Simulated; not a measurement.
# Hg2Cu2F8, PBE: a self-consistent calculation at fixed positions

Program: an electronic-structure code (development build), plane waves with its own PAW datasets. The cell is a known structure type with other elements put in, at an estimated volume. It was generated, and needn't be a real material.

## Input

Lengths are in Å, energies in eV and positions fractional. Keys for the starting density, mixing and convergence are left out.

```yaml
crystal:
  lattice:
    - [0.0, 5.35737, 0.0]
    - [5.35737, 0.0, 0.0]
    - [2.678685, 2.678685, -5.188444]
  atoms:
    - { symbol: Hg, position: [0.25, 0.25, 0.5] }
    - { symbol: Hg, position: [0.75, 0.75, 0.5] }
    - { symbol: Cu, position: [0.5, 0.0, 0.0] }
    - { symbol: Cu, position: [0.0, 0.5, 0.0] }
    - { symbol: F, position: [0.8101, 0.3101, 0.746] }
    - { symbol: F, position: [0.3101, 0.4439, 0.746] }
    - { symbol: F, position: [0.4439, 0.9439, 0.746] }
    - { symbol: F, position: [0.9439, 0.8101, 0.746] }
    - { symbol: F, position: [0.6899, 0.5561, 0.254] }
    - { symbol: F, position: [0.1899, 0.6899, 0.254] }
    - { symbol: F, position: [0.0561, 0.1899, 0.254] }
    - { symbol: F, position: [0.5561, 0.0561, 0.254] }
kpoints:
  mp_grid: { grid: [4, 4, 4], shift: [0.0, 0.0, 0.0] }
magnetization:
  spin_polarized: false
scf:
  occupations: { method: fermi_dirac }
  lower_state_search: "off"
hamiltonian:
  pseudopotentials: { kind: paw }
  xc: pbe
basis:
  ecutwfc: 420
```

## Result

- Free energy: -47338.5548 eV per cell, -3944.8796 eV per atom (its zero depends on the PAW datasets)
- Energy extrapolated to zero smearing: -47338.4315 eV per cell
- Valence electrons: 134
- k-points at the start of the run: 13
- Spin: not polarised

Electrons near each atom are the smooth valence density's integral over a sphere (radii in Å: Hg 1.40, Cu 1.40, F 0.96). The spheres may overlap, only waves up to 11 Å⁻¹ are summed, and the values aren't ionic charges.

| Atom | Electrons |
|---|---|
| Hg 1 | 18.42 |
| Hg 2 | 18.42 |
| Cu 3 | 18.89 |
| Cu 4 | 18.89 |
| F 5 | 6.69 |
| F 6 | 6.69 |
| F 7 | 6.69 |
| F 8 | 6.69 |
| F 9 | 6.69 |
| F 10 | 6.69 |
| F 11 | 6.69 |
| F 12 | 6.69 |

Long-wave Fourier components of the smooth valence density, as its integral over the cell times exp(-iG·r), in electrons:

| h k l | d, Å | Re | Im |
|---|---|---|---|
| 0 0 1 | 5.188 | -0.70 | 0.00 |
| 1 1 1 | 3.788 | -10.3 | 0.00 |
| 1 -1 0 | 3.788 | -10.3 | 0.00 |
| 1 1 0 | 3.059 | -54.2 | 0.00 |
| 1 -1 1 | 3.059 | -54.2 | 0.00 |
| 1 -1 -1 | 3.059 | -54.2 | 0.00 |
| 1 1 2 | 3.059 | -54.2 | 0.00 |
| 0 2 1 | 2.679 | 22.7 | 0.00 |
| 2 0 1 | 2.679 | 22.7 | 0.00 |
| 0 0 2 | 2.594 | 8.89 | 0.00 |
| 0 2 0 | 2.380 | 6.16 | 0.00 |
| 2 0 0 | 2.380 | 6.16 | 0.00 |
| 0 2 2 | 2.380 | 6.16 | 0.00 |
| 2 0 2 | 2.380 | 6.16 | 0.00 |

This state isn't known to be the ground state.
